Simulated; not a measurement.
# CrKP2S7, PBE: a self-consistent calculation at fixed positions

Program: an electronic-structure code (development build), plane waves with its own PAW datasets. The cell is strained, with displaced atoms. It was generated, and needn't be a real material.

## Input

Lengths are in Å, energies in eV and positions fractional. Keys for the starting density, mixing and convergence are left out.

```yaml
crystal:
  lattice:
    - [4.062052, 4.703095, -0.058046]
    - [4.180344, -4.808179, 0.105844]
    - [0.812401, 0.095964, -6.093083]
  atoms:
    - { symbol: Cr, position: [0.475301, 0.493493, 0.004044] }
    - { symbol: K, position: [0.102823, 0.89139, 0.502067] }
    - { symbol: P, position: [0.048833, 0.33244, 0.935688] }
    - { symbol: P, position: [0.715563, 0.969931, 0.059694] }
    - { symbol: S, position: [0.808364, 0.482419, 0.788037] }
    - { symbol: S, position: [0.54278, 0.196534, 0.225952] }
    - { symbol: S, position: [0.509024, 0.870854, 0.832505] }
    - { symbol: S, position: [0.15455, 0.472229, 0.218615] }
    - { symbol: S, position: [0.338158, 0.34332, 0.747523] }
    - { symbol: S, position: [0.63079, 0.671054, 0.306457] }
    - { symbol: S, position: [0.991279, 0.01868, 0.987639] }
kpoints:
  mp_grid: { grid: [3, 3, 3], shift: [0.5, 0.0, 0.5] }
magnetization:
  spin_polarized: false
scf:
  occupations: { method: fermi_dirac }
  lower_state_search: "off"
hamiltonian:
  pseudopotentials: { kind: paw }
  xc: pbe
basis:
  ecutwfc: 420
```

## Result

- Free energy: -12742.0297 eV per cell, -1158.3663 eV per atom (its zero depends on the PAW datasets)
- Energy extrapolated to zero smearing: -12741.9026 eV per cell
- Valence electrons: 75
- k-points at the start of the run: 14
- Spin: not polarised

Electrons near each atom are the smooth valence density's integral over a sphere (radii in Å: Cr 1.40, K 1.40, P 1.39, S 1.32). The spheres may overlap, only waves up to 11 Å⁻¹ are summed, and the values aren't ionic charges.

| Atom | Electrons |
|---|---|
| Cr 1 | 13.90 |
| K 2 | 7.81 |
| P 3 | 5.58 |
| P 4 | 5.91 |
| S 5 | 5.39 |
| S 6 | 5.35 |
| S 7 | 5.40 |
| S 8 | 5.42 |
| S 9 | 5.64 |
| S 10 | 5.22 |
| S 11 | 6.19 |

Long-wave Fourier components of the smooth valence density, as its integral over the cell times exp(-iG·r), in electrons:

| h k l | d, Å | Re | Im |
|---|---|---|---|
| 0 1 0 | 6.290 | -9.89 | -1.15 |
| 1 0 0 | 6.109 | -9.88 | -1.94 |
| 0 0 1 | 6.095 | 20.3 | -0.16 |
| 1 -1 0 | 4.752 | 16.0 | 2.77 |
| 1 0 1 | 4.592 | -9.78 | 5.91 |
| 0 1 1 | 4.551 | -9.23 | -7.90 |
| 0 1 -1 | 4.222 | -11.7 | -6.96 |
| 1 1 0 | 4.087 | 7.96 | 2.82 |
| 1 0 -1 | 4.082 | -12.5 | 1.58 |
| 1 -1 1 | 3.812 | 10.5 | 12.7 |
| 1 -1 -1 | 3.687 | 7.06 | 12.3 |
| 1 1 1 | 3.614 | 10.1 | 1.27 |
| 1 1 -1 | 3.211 | -1.30 | 3.14 |
| 0 2 0 | 3.145 | 14.5 | 10.4 |

This state isn't known to be the ground state.
